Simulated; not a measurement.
# F6Rb2Th, a composed functional: a self-consistent calculation at fixed positions

Program: an electronic-structure code (development build), plane waves with its own PAW datasets. The cell is strained, with displaced atoms. It was generated, and needn't be a real material.

## Input

Lengths are in Å, energies in eV and positions fractional. Keys for the starting density, mixing and convergence are left out.

```yaml
crystal:
  lattice:
    - [3.423919, 5.903282, -0.003188]
    - [-3.487462, 5.939968, 0.01555]
    - [-0.010477, 0.00399, 3.867815]
  atoms:
    - { symbol: F, position: [0.247223, 0.741843, 0.59973] }
    - { symbol: F, position: [0.791013, 0.962553, 0.474644] }
    - { symbol: F, position: [0.030411, 0.21362, 0.488026] }
    - { symbol: Rb, position: [0.300004, 0.358883, 0.513306] }
    - { symbol: Rb, position: [0.699098, 0.639635, 0.533852] }
    - { symbol: F, position: [0.604727, 0.333064, 0.974193] }
    - { symbol: F, position: [0.389231, 0.020064, 0.044957] }
    - { symbol: F, position: [0.007671, 0.646764, 0.02898] }
    - { symbol: Th, position: [0.006384, 0.997174, 0.986854] }
kpoints:
  mp_grid: { grid: [2, 2, 3], shift: [0, 0, 0] }
magnetization:
  spin_polarized: false
scf:
  occupations: { method: fermi_dirac }
hamiltonian:
  pseudopotentials: { kind: paw }
  xc:
    exchange: hjs_pbesol
    correlation: pbesol
    exx: { coeff: 0.29, omega: 0.199 }
basis:
  ecutwfc: 420
```

## Result

The hybrid ran on the mesh above. Its free energy and density were then corrected to a 3×3×5 mesh, by adding the change that a PBEsol run showed between the two meshes.

- Free energy: -24415.8780 eV per cell, -2712.8753 eV per atom (its zero depends on the PAW datasets)
- Valence electrons: 72
- k-points at the start of the run: 8
- Spin: not polarised

Electrons near each atom are the smooth valence density's integral over a sphere (radii in Å: F 0.96, Rb 1.40, Th 1.40). The spheres may overlap, only waves up to 11 Å⁻¹ are summed, and the values aren't ionic charges.

| Atom | Electrons |
|---|---|
| F 1 | 6.75 |
| F 2 | 6.73 |
| F 3 | 6.75 |
| Rb 4 | 7.53 |
| Rb 5 | 7.48 |
| F 6 | 6.70 |
| F 7 | 6.69 |
| F 8 | 6.73 |
| Th 9 | 8.21 |

Long-wave Fourier components of the smooth valence density, as its integral over the cell times exp(-iG·r), in electrons:

| h k l | d, Å | Re | Im |
|---|---|---|---|
| 0 1 0 | 5.997 | 6.25 | 0.47 |
| 1 0 0 | 5.941 | 8.32 | -2.42 |
| 1 1 0 | 5.921 | 4.42 | 4.83 |
| 0 0 1 | 3.868 | -4.36 | 2.43 |
| 1 -1 0 | 3.455 | 4.60 | -4.45 |
| 1 2 0 | 3.444 | -1.14 | -4.02 |
| 2 1 0 | 3.412 | 1.09 | 2.20 |
| 0 1 1 | 3.259 | 0.17 | -4.44 |
| 1 0 -1 | 3.247 | -5.19 | 1.04 |
| 0 1 -1 | 3.242 | 5.40 | 1.80 |
| 1 1 1 | 3.241 | 1.96 | 9.29 |
| 1 0 1 | 3.236 | -1.17 | -1.39 |
| 1 1 -1 | 3.235 | 1.13 | -2.36 |
| 0 2 0 | 2.998 | -2.23 | -2.32 |

This state isn't known to be the ground state.
